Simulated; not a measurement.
# F6TlBi3, PBE: a self-consistent calculation at fixed positions

Program: an electronic-structure code (development build), plane waves with its own PAW datasets. The cell is a known structure type with other elements put in, then strained and with its atoms displaced. It was generated, and needn't be a real material.

## Input

Lengths are in Å, energies in eV and positions fractional. Keys for the starting density, mixing and convergence are left out.

```yaml
crystal:
  lattice:
    - [0.011134, 6.57166, -0.127567]
    - [6.330537, 0.011134, 0.191424]
    - [3.034949, 3.381953, -4.607988]
  atoms:
    - { symbol: F, position: [0.996944, 0.294257, 0.00044] }
    - { symbol: F, position: [0.265093, 0.991618, 0.982181] }
    - { symbol: F, position: [0.004268, 0.665694, 0.003951] }
    - { symbol: F, position: [0.672207, 0.002841, 0.021413] }
    - { symbol: Tl, position: [0.011736, 0.981305, 0.002467] }
    - { symbol: F, position: [0.236301, 0.237854, 0.533141] }
    - { symbol: F, position: [0.783734, 0.770781, 0.460275] }
    - { symbol: Bi, position: [0.511574, 0.537183, 0.946833] }
    - { symbol: Bi, position: [0.764428, 0.295314, 0.472652] }
    - { symbol: Bi, position: [0.271725, 0.795781, 0.477825] }
kpoints:
  mp_grid: { grid: [4, 4, 4], shift: [0.0, 0.0, 0.5] }
magnetization:
  spin_polarized: false
scf:
  occupations: { method: methfessel_paxton, width: 0.0663 }
  lower_state_search: "off"
hamiltonian:
  pseudopotentials: { kind: paw }
  xc: pbe
basis:
  ecutwfc: 420
```

## Result

- Free energy: -53473.4024 eV per cell, -5347.3402 eV per atom (its zero depends on the PAW datasets)
- Energy extrapolated to zero smearing: -53473.4024 eV per cell
- Valence electrons: 100
- k-points at the start of the run: 32
- Spin: not polarised

Electrons near each atom are the smooth valence density's integral over a sphere (radii in Å: F 0.96, Tl 1.40, Bi 1.40). The spheres may overlap, only waves up to 11 Å⁻¹ are summed, and the values aren't ionic charges.

| Atom | Electrons |
|---|---|
| F 1 | 6.74 |
| F 2 | 7.07 |
| F 3 | 6.75 |
| F 4 | 6.67 |
| Tl 5 | 12.93 |
| F 6 | 6.66 |
| F 7 | 6.73 |
| Bi 8 | 12.62 |
| Bi 9 | 12.49 |
| Bi 10 | 12.50 |

Long-wave Fourier components of the smooth valence density, as its integral over the cell times exp(-iG·r), in electrons:

| h k l | d, Å | Re | Im |
|---|---|---|---|
| 1 0 1 | 5.459 | 11.6 | -4.60 |
| 0 1 0 | 5.373 | 7.91 | 3.34 |
| 1 0 0 | 5.261 | 9.11 | -0.79 |
| 0 1 1 | 5.083 | 7.50 | -0.63 |
| 0 0 1 | 4.631 | 11.2 | -0.42 |
| 1 1 1 | 4.567 | 5.85 | 4.06 |
| 1 -1 0 | 4.543 | 2.24 | -4.14 |
| 1 -1 1 | 3.363 | 13.2 | 8.71 |
| 2 0 1 | 3.284 | 45.8 | -6.03 |
| 1 1 0 | 3.278 | 13.3 | -9.04 |
| 1 1 2 | 3.226 | 16.7 | 1.68 |
| 0 2 1 | 3.161 | 44.7 | -8.08 |
| 1 -1 -1 | 3.135 | 11.4 | -2.11 |
| 0 1 -1 | 2.842 | 3.15 | 4.72 |

This state isn't known to be the ground state.
